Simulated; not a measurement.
# Bi4FeS7Sb, r2SCAN: a self-consistent calculation at fixed positions

Program: an electronic-structure code (development build), plane waves with its own PAW datasets. The cell is a crystal's, with a point defect. It was generated, and needn't be a real material.

## Input

Lengths are in Å, energies in eV and positions fractional. Keys for the starting density, mixing and convergence are left out.

```yaml
crystal:
  lattice:
    - [-0.013742, 4.182803, 0.01701]
    - [6.57709, -2.113501, -0.140932]
    - [3.260596, -0.059256, -12.068157]
  atoms:
    - { symbol: Bi, position: [0.124013, 0.248112, 0.072898] }
    - { symbol: Bi, position: [0.88066, 0.766321, 0.923516] }
    - { symbol: Bi, position: [0.32472, 0.645724, 0.335546] }
    - { symbol: Bi, position: [0.67592, 0.360684, 0.658479] }
    - { symbol: Fe, position: [0.986722, 0.995838, 0.502478] }
    - { symbol: S, position: [0.978191, 0.945476, 0.303842] }
    - { symbol: S, position: [0.034649, 0.061325, 0.693497] }
    - { symbol: S, position: [0.256285, 0.516918, 0.857462] }
    - { symbol: S, position: [0.737075, 0.486913, 0.136314] }
    - { symbol: S, position: [0.350363, 0.694411, 0.551422] }
    - { symbol: S, position: [0.657497, 0.298195, 0.458581] }
    - { symbol: S, position: [0.4968, 0.990933, 0.000809] }
    - { symbol: Sb, position: [0.423519, 0.922397, 0.703893] }
kpoints:
  mp_grid: { grid: [5, 3, 2], shift: [0.5, 0.0, 0.0] }
magnetization:
  spin_polarized: false
scf:
  occupations: { method: fermi_dirac }
  lower_state_search: "off"
hamiltonian:
  pseudopotentials: { kind: paw }
  xc: r2scan
basis:
  ecutwfc: 500
```

## Result

- Free energy: -66966.9264 eV per cell, -5151.3020 eV per atom (its zero depends on the PAW datasets)
- Energy extrapolated to zero smearing: -66966.8315 eV per cell
- Valence electrons: 133
- k-points at the start of the run: 16
- Spin: not polarised

Electrons near each atom are the smooth valence density's integral over a sphere (radii in Å: Bi 1.40, Fe 1.40, S 1.32, Sb 1.40). The spheres may overlap, only waves up to 11 Å⁻¹ are summed, and the values aren't ionic charges.

| Atom | Electrons |
|---|---|
| Bi 1 | 12.56 |
| Bi 2 | 12.60 |
| Bi 3 | 12.54 |
| Bi 4 | 12.76 |
| Fe 5 | 15.04 |
| S 6 | 5.18 |
| S 7 | 5.81 |
| S 8 | 5.23 |
| S 9 | 5.17 |
| S 10 | 5.21 |
| S 11 | 5.18 |
| S 12 | 5.20 |
| Sb 13 | 13.56 |

Long-wave Fourier components of the smooth valence density, as its integral over the cell times exp(-iG·r), in electrons:

| h k l | d, Å | Re | Im |
|---|---|---|---|
| 0 0 1 | 12.000 | -11.1 | 14.4 |
| 0 1 1 | 6.367 | -10.3 | 9.55 |
| 0 1 0 | 6.308 | 13.0 | 6.78 |
| 0 0 2 | 6.000 | 11.3 | -8.23 |
| 0 1 2 | 5.123 | -20.2 | -10.2 |
| 0 1 -1 | 5.033 | -8.99 | -11.7 |
| 0 0 3 | 4.000 | 17.2 | -4.91 |
| 1 -1 0 | 3.975 | 7.23 | 1.27 |
| 1 0 0 | 3.965 | 7.49 | -4.26 |
| 0 1 3 | 3.910 | -21.7 | -1.51 |
| 1 -1 -1 | 3.886 | -7.32 | 9.60 |
| 1 0 1 | 3.859 | -3.08 | -8.93 |
| 0 1 -2 | 3.843 | 33.8 | -0.73 |
| 1 0 -1 | 3.678 | 11.8 | 8.10 |

This state isn't known to be the ground state.
